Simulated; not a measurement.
# La2Sn2H8, r2SCAN: a self-consistent calculation at fixed positions

Program: an electronic-structure code (development build), plane waves with its own PAW datasets. The cell is a known structure type with other elements put in, at an estimated volume. It was generated, and needn't be a real material.

## Input

Lengths are in Å, energies in eV and positions fractional. Keys for the starting density, mixing and convergence are left out.

```yaml
crystal:
  lattice:
    - [0.0, 5.329041, 0.0]
    - [5.329041, 0.0, 0.0]
    - [2.664521, 2.664521, -5.825536]
  atoms:
    - { symbol: La, position: [0.375, 0.125, 0.75] }
    - { symbol: La, position: [0.625, 0.875, 0.25] }
    - { symbol: Sn, position: [0.875, 0.625, 0.75] }
    - { symbol: Sn, position: [0.125, 0.375, 0.25] }
    - { symbol: H, position: [0.6367, 0.3026, 0.92] }
    - { symbol: H, position: [0.8026, 0.4433, 0.42] }
    - { symbol: H, position: [0.9433, 0.7774, 0.92] }
    - { symbol: H, position: [0.2774, 0.1367, 0.42] }
    - { symbol: H, position: [0.3633, 0.6974, 0.08] }
    - { symbol: H, position: [0.1974, 0.5567, 0.58] }
    - { symbol: H, position: [0.0567, 0.2226, 0.08] }
    - { symbol: H, position: [0.7226, 0.8633, 0.58] }
kpoints:
  mp_grid: { grid: [4, 4, 3], shift: [0.5, 0.5, 0.5] }
magnetization:
  spin_polarized: false
scf:
  occupations: { method: fermi_dirac }
  lower_state_search: "off"
hamiltonian:
  pseudopotentials: { kind: paw }
  xc: r2scan
basis:
  ecutwfc: 500
```

## Result

- Free energy: -24732.5775 eV per cell, -2061.0481 eV per atom (its zero depends on the PAW datasets)
- Energy extrapolated to zero smearing: -24732.4908 eV per cell
- Valence electrons: 58
- k-points at the start of the run: 24
- Spin: not polarised

Electrons near each atom are the smooth valence density's integral over a sphere (radii in Å: La 1.40, Sn 1.40, H 0.66). The spheres may overlap, only waves up to 11 Å⁻¹ are summed, and the values aren't ionic charges.

| Atom | Electrons |
|---|---|
| La 1 | 8.22 |
| La 2 | 8.22 |
| Sn 3 | 12.44 |
| Sn 4 | 12.44 |
| H 5 | 0.67 |
| H 6 | 0.68 |
| H 7 | 0.68 |
| H 8 | 0.68 |
| H 9 | 0.67 |
| H 10 | 0.68 |
| H 11 | 0.68 |
| H 12 | 0.68 |

Long-wave Fourier components of the smooth valence density, as its integral over the cell times exp(-iG·r), in electrons:

| h k l | d, Å | Re | Im |
|---|---|---|---|
| 0 1 0 | 4.846 | -6.19 | 0.00 |
| 1 0 1 | 4.846 | -6.19 | 0.00 |
| 0 1 1 | 4.846 | -6.19 | 0.00 |
| 1 0 0 | 4.846 | 6.19 | 0.00 |
| 1 1 2 | 3.164 | 25.8 | 0.00 |
| 1 -1 1 | 3.164 | 25.8 | 0.00 |
| 1 1 0 | 3.164 | -25.8 | 0.00 |
| 1 -1 -1 | 3.164 | -25.8 | 0.00 |
| 0 1 2 | 3.139 | 6.99 | 0.00 |
| 0 1 -1 | 3.139 | 7.00 | 0.00 |
| 1 0 2 | 3.139 | -6.99 | 0.00 |
| 1 0 -1 | 3.139 | 7.00 | 0.00 |
| 0 0 2 | 2.913 | -20.2 | 0.00 |
| 0 2 1 | 2.664 | 17.4 | 0.00 |

This state isn't known to be the ground state.
